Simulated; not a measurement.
# V2Pt4K2NaMnF6, PBE: a self-consistent calculation at fixed positions

Program: an electronic-structure code (development build), plane waves with its own PAW datasets. The cell is a stack of two films. It was generated, and needn't be a real material.

## Input

Lengths are in Å, energies in eV and positions fractional. Keys for the starting density, mixing and convergence are left out.

```yaml
crystal:
  lattice:
    - [6.485491, 0.02588, -0.052784]
    - [-0.021702, -5.111463, -0.055263]
    - [-0.059826, 0.074696, 7.16766]
  atoms:
    - { symbol: V, position: [0.334238, 0.962335, 0.106876] }
    - { symbol: V, position: [0.575116, 0.4371, 0.08525] }
    - { symbol: Pt, position: [0.939699, 0.200155, 0.099085] }
    - { symbol: Pt, position: [0.689099, 0.953983, 0.261048] }
    - { symbol: Pt, position: [0.934436, 0.709036, 0.097464] }
    - { symbol: Pt, position: [0.18001, 0.452666, 0.250309] }
    - { symbol: K, position: [0.783321, 0.362053, 0.558123] }
    - { symbol: K, position: [0.293072, 0.833096, 0.543725] }
    - { symbol: Na, position: [0.812951, 0.861649, 0.808728] }
    - { symbol: Mn, position: [0.287175, 0.335904, 0.822077] }
    - { symbol: F, position: [0.811298, 0.791766, 0.512143] }
    - { symbol: F, position: [0.069399, 0.567326, 0.81823] }
    - { symbol: F, position: [0.29307, 0.314551, 0.556774] }
    - { symbol: F, position: [0.525427, 0.105355, 0.805361] }
    - { symbol: F, position: [0.508426, 0.565338, 0.794518] }
    - { symbol: F, position: [0.080677, 0.110496, 0.808951] }
kpoints:
  mp_grid: { grid: [3, 4, 3], shift: [0.0, 0.0, 0.0] }
magnetization:
  spin_polarized: false
scf:
  occupations: { method: fermi_dirac }
  lower_state_search: "off"
hamiltonian:
  pseudopotentials: { kind: paw }
  xc: pbe
basis:
  ecutwfc: 420
```

## Result

- Free energy: -69224.2600 eV per cell, -4326.5162 eV per atom (its zero depends on the PAW datasets)
- Energy extrapolated to zero smearing: -69223.9900 eV per cell
- Valence electrons: 182
- k-points at the start of the run: 19
- Spin: not polarised

Electrons near each atom are the smooth valence density's integral over a sphere (radii in Å: V 1.40, Pt 1.40, K 1.40, Na 1.40, Mn 1.40, F 0.96). The spheres may overlap, only waves up to 11 Å⁻¹ are summed, and the values aren't ionic charges.

| Atom | Electrons |
|---|---|
| V 1 | 11.85 |
| V 2 | 11.89 |
| Pt 3 | 17.55 |
| Pt 4 | 17.26 |
| Pt 5 | 17.53 |
| Pt 6 | 17.30 |
| K 7 | 7.96 |
| K 8 | 7.94 |
| Na 9 | 8.83 |
| Mn 10 | 15.95 |
| F 11 | 6.73 |
| F 12 | 6.75 |
| F 13 | 6.71 |
| F 14 | 6.71 |
| F 15 | 6.74 |
| F 16 | 6.80 |

Long-wave Fourier components of the smooth valence density, as its integral over the cell times exp(-iG·r), in electrons:

| h k l | d, Å | Re | Im |
|---|---|---|---|
| 0 0 1 | 7.166 | 35.3 | -11.9 |
| 1 0 0 | 6.485 | 13.1 | -2.42 |
| 0 1 0 | 5.111 | -3.86 | -8.43 |
| 1 0 -1 | 4.848 | -3.16 | 10.7 |
| 1 0 1 | 4.769 | 22.9 | -9.38 |
| 0 1 -1 | 4.203 | -8.35 | -0.66 |
| 0 1 1 | 4.119 | 6.97 | -12.1 |
| 1 -1 0 | 4.030 | 16.8 | 13.8 |
| 1 1 0 | 3.997 | -24.0 | 24.2 |
| 0 0 2 | 3.583 | -20.6 | -22.0 |
| 1 1 -1 | 3.532 | 1.98 | -2.90 |
| 1 -1 1 | 3.523 | 19.2 | 13.1 |
| 1 -1 -1 | 3.503 | -6.02 | -24.5 |
| 1 1 1 | 3.452 | 3.33 | 2.26 |

This state isn't known to be the ground state.
